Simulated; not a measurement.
# O4Tl2Al2F, PBE: a self-consistent calculation at fixed positions

Program: an electronic-structure code (development build), plane waves with its own PAW datasets. The cell is a crystal's, with a point defect. It was generated, and needn't be a real material.

## Input

Lengths are in Å, energies in eV and positions fractional. Keys for the starting density, mixing and convergence are left out.

```yaml
crystal:
  lattice:
    - [2.887926, 5.009953, 0.002937]
    - [-2.886027, 5.008857, 0.004468]
    - [-2.887975, 1.672924, 4.931604]
  atoms:
    - { symbol: O, position: [0.524775, 0.464494, 0.983693] }
    - { symbol: O, position: [0.996438, 0.487408, 0.987841] }
    - { symbol: O, position: [0.462754, 0.011281, 0.984496] }
    - { symbol: O, position: [0.514952, 0.980647, 0.479387] }
    - { symbol: Tl, position: [0.138062, 0.740471, 0.39126] }
    - { symbol: Tl, position: [0.882763, 0.227742, 0.657613] }
    - { symbol: Al, position: [0.392042, 0.24361, 0.144189] }
    - { symbol: Al, position: [0.630912, 0.74414, 0.861491] }
    - { symbol: F, position: [0.703426, 0.811341, 0.322464] }
kpoints:
  mp_grid: { grid: [4, 4, 4], shift: [0.0, 0.0, 0.5] }
magnetization:
  spin_polarized: false
scf:
  occupations: { method: fermi_dirac, width: 0.0929 }
  lower_state_search: "off"
hamiltonian:
  pseudopotentials: { kind: paw }
  xc: pbe
basis:
  ecutwfc: 420
```

## Result

- Free energy: -27041.9755 eV per cell, -3004.6639 eV per atom (its zero depends on the PAW datasets)
- Energy extrapolated to zero smearing: -27041.9370 eV per cell
- Valence electrons: 63
- k-points at the start of the run: 32
- Spin: not polarised

Electrons near each atom are the smooth valence density's integral over a sphere (radii in Å: O 0.95, Tl 1.40, Al 1.40, F 0.96). The spheres may overlap, only waves up to 11 Å⁻¹ are summed, and the values aren't ionic charges.

| Atom | Electrons |
|---|---|
| O 1 | 5.77 |
| O 2 | 5.73 |
| O 3 | 5.66 |
| O 4 | 5.79 |
| Tl 5 | 11.15 |
| Tl 6 | 11.12 |
| Al 7 | 4.58 |
| Al 8 | 3.68 |
| F 9 | 6.77 |

Long-wave Fourier components of the smooth valence density, as its integral over the cell times exp(-iG·r), in electrons:

| h k l | d, Å | Re | Im |
|---|---|---|---|
| 0 0 1 | 4.930 | -2.86 | -2.86 |
| 1 1 0 | 4.742 | -4.47 | -0.08 |
| 1 0 0 | 4.740 | -1.05 | 5.46 |
| 0 1 1 | 4.740 | 5.46 | -9.29 |
| 1 1 1 | 4.150 | 3.39 | 4.59 |
| 1 0 -1 | 4.143 | -3.08 | -4.80 |
| 0 1 0 | 4.141 | 2.97 | 4.36 |
| 0 1 2 | 2.975 | -19.3 | 0.62 |
| 1 0 1 | 2.974 | -8.57 | 1.59 |
| 1 1 -1 | 2.973 | -12.2 | -8.57 |
| 2 1 0 | 2.891 | 14.4 | -4.48 |
| 1 2 1 | 2.890 | 10.9 | 3.74 |
| 1 -1 -1 | 2.887 | 8.58 | -1.86 |
| 1 1 2 | 2.549 | -12.8 | -4.43 |

This state isn't known to be the ground state.
